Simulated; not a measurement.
# Li2P2O4H4, PBE: a self-consistent calculation at fixed positions

Program: an electronic-structure code (development build), plane waves with its own PAW datasets. The cell is a crystal's, with a point defect. It was generated, and needn't be a real material.

## Input

Lengths are in Å, energies in eV and positions fractional. Keys for the starting density, mixing and convergence are left out.

```yaml
crystal:
  lattice:
    - [0.04878, 5.302193, 0.112718]
    - [4.636004, -2.608129, 0.009084]
    - [1.95549, -0.113055, -6.148949]
  atoms:
    - { symbol: Li, position: [0.24316, 0.989918, 0.00043] }
    - { symbol: Li, position: [0.746836, 0.999597, 0.005456] }
    - { symbol: P, position: [0.808545, 0.620744, 0.738112] }
    - { symbol: O, position: [0.194065, 0.389581, 0.268308] }
    - { symbol: H, position: [0.65878, 0.679868, 0.586868] }
    - { symbol: H, position: [0.973539, 0.30402, 0.427801] }
    - { symbol: H, position: [0.340316, 0.308114, 0.416614] }
    - { symbol: H, position: [0.027833, 0.68358, 0.579676] }
    - { symbol: P, position: [0.909479, 0.827024, 0.853796] }
    - { symbol: O, position: [0.086952, 0.171235, 0.141738] }
    - { symbol: O, position: [0.645976, 0.286392, 0.844993] }
    - { symbol: O, position: [0.355491, 0.713005, 0.151366] }
kpoints:
  mp_grid: { grid: [4, 4, 3], shift: [0.0, 0.5, 0.0] }
magnetization:
  spin_polarized: false
scf:
  occupations: { method: fermi_dirac }
  lower_state_search: "off"
hamiltonian:
  pseudopotentials: { kind: paw }
  xc: pbe
basis:
  ecutwfc: 420
```

## Result

- Free energy: -4228.7703 eV per cell, -352.3975 eV per atom (its zero depends on the PAW datasets)
- Energy extrapolated to zero smearing: -4228.7321 eV per cell
- Valence electrons: 44
- k-points at the start of the run: 24
- Spin: not polarised

Electrons near each atom are the smooth valence density's integral over a sphere (radii in Å: Li 1.40, P 1.39, O 0.95, H 0.66). The spheres may overlap, only waves up to 11 Å⁻¹ are summed, and the values aren't ionic charges.

| Atom | Electrons |
|---|---|
| Li 1 | 4.02 |
| Li 2 | 4.05 |
| P 3 | 8.16 |
| O 4 | 5.66 |
| H 5 | 0.86 |
| H 6 | 0.47 |
| H 7 | 0.50 |
| H 8 | 0.76 |
| P 9 | 6.07 |
| O 10 | 5.60 |
| O 11 | 5.90 |
| O 12 | 5.60 |

Long-wave Fourier components of the smooth valence density, as its integral over the cell times exp(-iG·r), in electrons:

| h k l | d, Å | Re | Im |
|---|---|---|---|
| 0 0 1 | 6.172 | 13.7 | -2.40 |
| 1 0 0 | 4.617 | 4.58 | -2.44 |
| 1 -1 0 | 4.496 | 4.26 | 2.69 |
| 0 1 0 | 4.460 | -1.01 | -2.30 |
| 0 1 1 | 4.247 | 3.28 | -0.44 |
| 1 -1 -1 | 3.997 | -17.5 | 2.47 |
| 1 0 1 | 3.916 | -17.4 | -2.51 |
| 1 0 -1 | 3.510 | 15.8 | 1.67 |
| 1 -1 1 | 3.355 | 15.0 | -1.64 |
| 0 1 -1 | 3.200 | 8.47 | -1.99 |
| 0 0 2 | 3.086 | -5.40 | -2.16 |
| 0 1 2 | 2.973 | 12.6 | 0.32 |
| 1 -1 -2 | 2.793 | -8.43 | -0.16 |
| 1 0 2 | 2.712 | -7.87 | 0.23 |

This state isn't known to be the ground state.
